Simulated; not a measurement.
# Mn2Se4Cs4, PBE: a self-consistent calculation at fixed positions

Program: an electronic-structure code (development build), plane waves with its own PAW datasets. The cell is a slab in vacuum. It was generated, and needn't be a real material.

## Input

Lengths are in Å, energies in eV and positions fractional. Keys for the starting density, mixing and convergence are left out.

```yaml
crystal:
  lattice:
    - [6.710825, 0.0, 0.0]
    - [-3.449762, 8.335885, 0.0]
    - [0.0, 0.0, 14.734985]
  atoms:
    - { symbol: Mn, position: [0.799215, 0.104112, 0.108736] }
    - { symbol: Mn, position: [0.307307, 0.101694, 0.107799] }
    - { symbol: Se, position: [0.017167, 0.027015, 0.229563] }
    - { symbol: Se, position: [0.317631, 0.617439, 0.427699] }
    - { symbol: Se, position: [0.677183, 0.343155, 0.140852] }
    - { symbol: Se, position: [0.438586, 0.877252, 0.070433] }
    - { symbol: Cs, position: [0.254871, 0.489978, 0.183874] }
    - { symbol: Cs, position: [0.868673, 0.72964, 0.017993] }
    - { symbol: Cs, position: [0.519662, 0.02578, 0.318958] }
    - { symbol: Cs, position: [0.827216, 0.625277, 0.329426] }
kpoints:
  mp_grid: { grid: [3, 2, 1], shift: [0.5, 0.0, 0.0] }
magnetization:
  spin_polarized: false
scf:
  occupations: { method: fermi_dirac }
  lower_state_search: "off"
hamiltonian:
  pseudopotentials: { kind: paw }
  xc: pbe
basis:
  ecutwfc: 420
```

## Result

- Free energy: -52358.5628 eV per cell, -5235.8563 eV per atom (its zero depends on the PAW datasets)
- Energy extrapolated to zero smearing: -52358.2331 eV per cell
- Valence electrons: 130
- k-points at the start of the run: 4
- Spin: not polarised

Electrons near each atom are the smooth valence density's integral over a sphere (radii in Å: Mn 1.40, Se 1.40, Cs 1.40). The spheres may overlap, only waves up to 11 Å⁻¹ are summed, and the values aren't ionic charges.

| Atom | Electrons |
|---|---|
| Mn 1 | 14.05 |
| Mn 2 | 14.06 |
| Se 3 | 14.95 |
| Se 4 | 14.79 |
| Se 5 | 14.95 |
| Se 6 | 14.95 |
| Cs 7 | 6.70 |
| Cs 8 | 6.68 |
| Cs 9 | 6.70 |
| Cs 10 | 6.69 |

Long-wave Fourier components of the smooth valence density, as its integral over the cell times exp(-iG·r), in electrons:

| h k l | d, Å | Re | Im |
|---|---|---|---|
| 0 0 1 | 14.735 | 39.0 | -83.8 |
| 0 1 0 | 8.336 | 22.4 | -0.32 |
| 0 0 2 | 7.367 | 0.77 | -41.1 |
| 0 1 1 | 7.255 | 19.6 | -33.4 |
| 0 1 -1 | 7.255 | 39.5 | 0.96 |
| 1 -1 0 | 6.250 | -11.6 | 2.67 |
| 1 0 0 | 6.201 | -11.5 | -2.45 |
| 1 -1 1 | 5.753 | -6.08 | -12.2 |
| 1 -1 -1 | 5.753 | -4.59 | -17.6 |
| 1 0 1 | 5.715 | -3.05 | 16.5 |
| 1 0 -1 | 5.715 | -4.76 | 11.9 |
| 0 1 2 | 5.520 | -35.4 | -8.92 |
| 0 1 -2 | 5.520 | 23.7 | 45.1 |
| 0 0 3 | 4.912 | -17.3 | -41.5 |

This state isn't known to be the ground state.
